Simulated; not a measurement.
# O4Bi2IEr, PBE: a self-consistent calculation at fixed positions

Program: an electronic-structure code (development build), plane waves with its own PAW datasets. The cell is disordered. It was generated, and needn't be a real material.

## Input

Lengths are in Å, energies in eV and positions fractional. Keys for the starting density, mixing and convergence are left out.

```yaml
crystal:
  lattice:
    - [5.087266, -0.41949, 0.995436]
    - [0.692604, 5.308411, 0.872583]
    - [-0.062903, -0.991677, 5.644421]
  atoms:
    - { symbol: O, position: [0.536868, 0.033025, 0.762768] }
    - { symbol: O, position: [0.303099, 0.665064, 0.378403] }
    - { symbol: O, position: [0.851551, 0.964975, 0.506476] }
    - { symbol: O, position: [0.693106, 0.463452, 0.221482] }
    - { symbol: Bi, position: [0.254194, 0.213845, 0.48199] }
    - { symbol: Bi, position: [0.106264, 0.22573, 0.007135] }
    - { symbol: I, position: [0.660264, 0.908861, 0.1493] }
    - { symbol: Er, position: [0.679406, 0.52208, 0.710211] }
kpoints:
  mp_grid: { grid: [4, 4, 3], shift: [0.5, 0.5, 0.5] }
magnetization:
  spin_polarized: false
scf:
  occupations: { method: fermi_dirac }
  lower_state_search: "off"
hamiltonian:
  pseudopotentials: { kind: paw }
  xc: pbe
basis:
  ecutwfc: 420
```

## Result

- Free energy: -46652.8957 eV per cell, -5831.6120 eV per atom (its zero depends on the PAW datasets)
- Energy extrapolated to zero smearing: -46652.5458 eV per cell
- Valence electrons: 93
- k-points at the start of the run: 24
- Spin: not polarised

Electrons near each atom are the smooth valence density's integral over a sphere (radii in Å: O 0.95, Bi 1.40, I 1.40, Er 1.40). The spheres may overlap, only waves up to 11 Å⁻¹ are summed, and the values aren't ionic charges.

| Atom | Electrons |
|---|---|
| O 1 | 5.43 |
| O 2 | 5.37 |
| O 3 | 5.38 |
| O 4 | 5.43 |
| Bi 5 | 12.72 |
| Bi 6 | 12.82 |
| I 7 | 14.94 |
| Er 8 | 19.81 |

Long-wave Fourier components of the smooth valence density, as its integral over the cell times exp(-iG·r), in electrons:

| h k l | d, Å | Re | Im |
|---|---|---|---|
| 0 0 1 | 5.623 | -4.34 | 1.29 |
| 0 1 0 | 5.406 | 0.31 | -9.51 |
| 1 0 0 | 5.088 | -12.1 | 15.1 |
| 1 0 1 | 4.198 | -4.23 | 2.74 |
| 0 1 -1 | 3.952 | 1.47 | 11.2 |
| 1 1 0 | 3.864 | -15.0 | -17.7 |
| 0 1 1 | 3.844 | 10.2 | -14.1 |
| 1 -1 0 | 3.564 | 20.8 | 4.14 |
| 1 0 -1 | 3.455 | 10.5 | 9.63 |
| 1 1 1 | 3.392 | 4.16 | -1.44 |
| 1 -1 1 | 3.244 | 13.0 | 14.9 |
| 1 1 -1 | 3.011 | -19.0 | -7.80 |
| 1 -1 -1 | 2.821 | -21.7 | 5.81 |
| 0 0 2 | 2.811 | -4.54 | -11.7 |

This state isn't known to be the ground state.
